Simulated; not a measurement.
# ErO, PBE: a self-consistent calculation at fixed positions

Program: an electronic-structure code (development build), plane waves with its own PAW datasets. The cell is a known structure type with other elements put in, at an estimated volume. It was generated, and needn't be a real material.

## Input

Lengths are in Å, energies in eV and positions fractional. Keys for the starting density, mixing and convergence are left out.

```yaml
crystal:
  lattice:
    - [0.0, 2.587857, 2.587857]
    - [2.587857, 0.0, 2.587857]
    - [2.587857, 2.587857, 0.0]
  atoms:
    - { symbol: Er, position: [0.0, 0.0, 0.0] }
    - { symbol: O, position: [0.25, 0.25, 0.25] }
kpoints:
  mp_grid: { grid: [6, 6, 6], shift: [0.0, 0.0, 0.0] }
magnetization:
  spin_polarized: false
scf:
  occupations: { method: fermi_dirac }
  lower_state_search: "off"
hamiltonian:
  pseudopotentials: { kind: paw }
  xc: pbe
basis:
  ecutwfc: 420
```

## Result

- Free energy: -12656.7563 eV per cell, -6328.3781 eV per atom (its zero depends on the PAW datasets)
- Energy extrapolated to zero smearing: -12656.4986 eV per cell
- Valence electrons: 28
- k-points at the start of the run: 16
- Spin: not polarised

Electrons near each atom are the smooth valence density's integral over a sphere (radii in Å: Er 1.40, O 0.95). The spheres may overlap, only waves up to 11 Å⁻¹ are summed, and the values aren't ionic charges.

| Atom | Electrons |
|---|---|
| Er 1 | 20.23 |
| O 2 | 5.72 |

Long-wave Fourier components of the smooth valence density, as its integral over the cell times exp(-iG·r), in electrons:

| h k l | d, Å | Re | Im |
|---|---|---|---|
| 0 0 1 | 2.988 | 14.6 | -4.55 |
| 0 1 0 | 2.988 | 14.6 | -4.55 |
| 1 0 0 | 2.988 | 14.6 | -4.55 |
| 1 1 1 | 2.988 | 14.6 | 4.55 |
| 0 1 1 | 2.588 | 9.10 | 0.00 |
| 1 0 1 | 2.588 | 9.10 | 0.00 |
| 1 1 0 | 2.588 | 9.10 | 0.00 |
| 0 1 -1 | 1.830 | 11.8 | 0.00 |
| 1 0 -1 | 1.830 | 11.8 | 0.00 |
| 1 1 2 | 1.830 | 11.8 | 0.00 |
| 1 2 1 | 1.830 | 11.8 | 0.00 |
| 1 -1 0 | 1.830 | 11.8 | 0.00 |
| 2 1 1 | 1.830 | 11.8 | 0.00 |
| 0 1 2 | 1.560 | 7.18 | 1.94 |

This state isn't known to be the ground state.
